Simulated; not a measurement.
# MnFe2Si, a composed functional: a self-consistent calculation at fixed positions

Program: an electronic-structure code (development build), plane waves with its own PAW datasets. The cell is strained, with displaced atoms. It was generated, and needn't be a real material.

## Input

Lengths are in Å, energies in eV and positions fractional. Keys for the starting density, mixing and convergence are left out.

```yaml
crystal:
  lattice:
    - [-0.078286, 2.785449, 2.840927]
    - [2.77647, -0.027172, 2.789814]
    - [2.769471, 2.727337, -0.020173]
  atoms:
    - { symbol: Mn, position: [0.982973, 0.99169, 0.009281] }
    - { symbol: Fe, position: [0.244963, 0.245769, 0.260465] }
    - { symbol: Fe, position: [0.734321, 0.758654, 0.757821] }
    - { symbol: Si, position: [0.511062, 0.489827, 0.49764] }
kpoints:
  mp_grid: { grid: [5, 6, 6], shift: [0.0, 0.0, 0.0] }
magnetization:
  spin_polarized: false
scf:
  occupations: { method: tetrahedron }
  lower_state_search: "off"
hamiltonian:
  pseudopotentials: { kind: paw }
  xc: { exchange: pbe, correlation: pbe }
basis:
  ecutwfc: 420
```

## Result

- Free energy: -13495.9612 eV per cell, -3373.9903 eV per atom (its zero depends on the PAW datasets)
- Valence electrons: 51
- k-points at the start of the run: 92
- Spin: not polarised

Electrons near each atom are the smooth valence density's integral over a sphere (radii in Å: Mn 1.40, Fe 1.40, Si 1.40). The spheres may overlap, only waves up to 11 Å⁻¹ are summed, and the values aren't ionic charges.

| Atom | Electrons |
|---|---|
| Mn 1 | 15.10 |
| Fe 2 | 16.29 |
| Fe 3 | 16.32 |
| Si 4 | 3.95 |

Long-wave Fourier components of the smooth valence density, as the integral over the cell of the density times exp(-iG·r), in electrons:

| h k l | d, Å | Re | Im |
|---|---|---|---|
| 1 0 0 | 3.308 | 8.77 | 1.23 |
| 0 1 0 | 3.229 | 10.5 | 0.47 |
| 0 0 1 | 3.217 | 9.35 | -0.65 |
| 1 1 1 | 3.187 | 9.52 | 1.08 |
| 1 1 0 | 2.825 | -11.3 | 0.46 |
| 0 1 1 | 2.811 | -11.1 | 1.61 |
| 1 0 1 | 2.769 | -11.1 | 0.27 |
| 1 0 -1 | 2.018 | 24.2 | 3.29 |
| 1 -1 0 | 2.003 | 24.1 | 1.72 |
| 2 1 1 | 1.988 | 23.8 | 2.50 |
| 1 2 1 | 1.968 | 23.6 | 0.78 |
| 0 1 -1 | 1.967 | 23.6 | 1.52 |
| 1 1 2 | 1.943 | 23.3 | -0.73 |
| 1 -1 -1 | 1.721 | 7.30 | 0.82 |

This state isn't known to be the ground state. Spin polarisation was switched off, and a magnetic state may lie much lower.
